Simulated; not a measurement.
# Er2S4Rb2, r2SCAN: a self-consistent calculation at fixed positions

Program: an electronic-structure code (development build), plane waves with its own PAW datasets. The cell is strained, with displaced atoms. It was generated, and needn't be a real material.

## Input

Lengths are in Å, energies in eV and positions fractional. Keys for the starting density, mixing and convergence are left out.

```yaml
crystal:
  lattice:
    - [6.042084, 3.562421, 0.027478]
    - [-1.897485, 3.360562, 0.0582]
    - [1.985028, 1.297607, 8.094398]
  atoms:
    - { symbol: Er, position: [0.01909, 0.604393, 0.483398] }
    - { symbol: Er, position: [0.499309, 0.091745, 0.516094] }
    - { symbol: S, position: [0.27732, 0.506133, 0.708295] }
    - { symbol: S, position: [0.744802, 0.937177, 0.685857] }
    - { symbol: S, position: [0.243078, 0.046068, 0.27223] }
    - { symbol: S, position: [0.740943, 0.544846, 0.303964] }
    - { symbol: Rb, position: [0.009323, 0.064474, 0.021978] }
    - { symbol: Rb, position: [0.513722, 0.443371, 0.989896] }
kpoints:
  mp_grid: { grid: [3, 5, 3], shift: [0.5, 0.5, 0.5] }
magnetization:
  spin_polarized: false
scf:
  occupations: { method: fermi_dirac }
  lower_state_search: standard
hamiltonian:
  pseudopotentials: { kind: paw }
  xc: r2scan
basis:
  ecutwfc: 500
```

## Result

- Free energy: -34386.6171 eV per cell, -4298.3271 eV per atom (its zero depends on the PAW datasets)
- Energy extrapolated to zero smearing: -34386.2390 eV per cell
- Valence electrons: 86
- k-points at the start of the run: 23
- Spin: not polarised

Electrons near each atom are the smooth valence density's integral over a sphere (radii in Å: Er 1.40, S 1.32, Rb 1.40). The spheres may overlap, only waves up to 11 Å⁻¹ are summed, and the values aren't ionic charges.

| Atom | Electrons |
|---|---|
| Er 1 | 19.88 |
| Er 2 | 19.93 |
| S 3 | 5.39 |
| S 4 | 5.41 |
| S 5 | 5.37 |
| S 6 | 5.34 |
| Rb 7 | 7.50 |
| Rb 8 | 7.50 |

Long-wave Fourier components of the smooth valence density, as its integral over the cell times exp(-iG·r), in electrons:

| h k l | d, Å | Re | Im |
|---|---|---|---|
| 0 0 1 | 8.082 | -31.1 | -0.94 |
| 1 0 0 | 6.724 | -1.28 | -2.16 |
| 1 0 1 | 6.089 | 0.05 | -5.45 |
| 1 0 -1 | 4.570 | 0.80 | 6.55 |
| 0 0 2 | 4.041 | 30.7 | -1.99 |
| 1 0 2 | 4.002 | 0.15 | 4.51 |
| 0 1 0 | 3.857 | 0.36 | -1.38 |
| 0 1 1 | 3.521 | -0.25 | -4.29 |
| 2 0 1 | 3.474 | -19.4 | 2.07 |
| 0 1 -1 | 3.443 | -0.91 | -6.53 |
| 2 0 0 | 3.362 | 27.3 | -4.69 |
| 1 1 0 | 3.360 | -17.3 | 18.2 |
| 1 -1 0 | 3.332 | -13.6 | -16.6 |
| 1 1 1 | 3.304 | 21.5 | -19.9 |

This state isn't known to be the ground state.
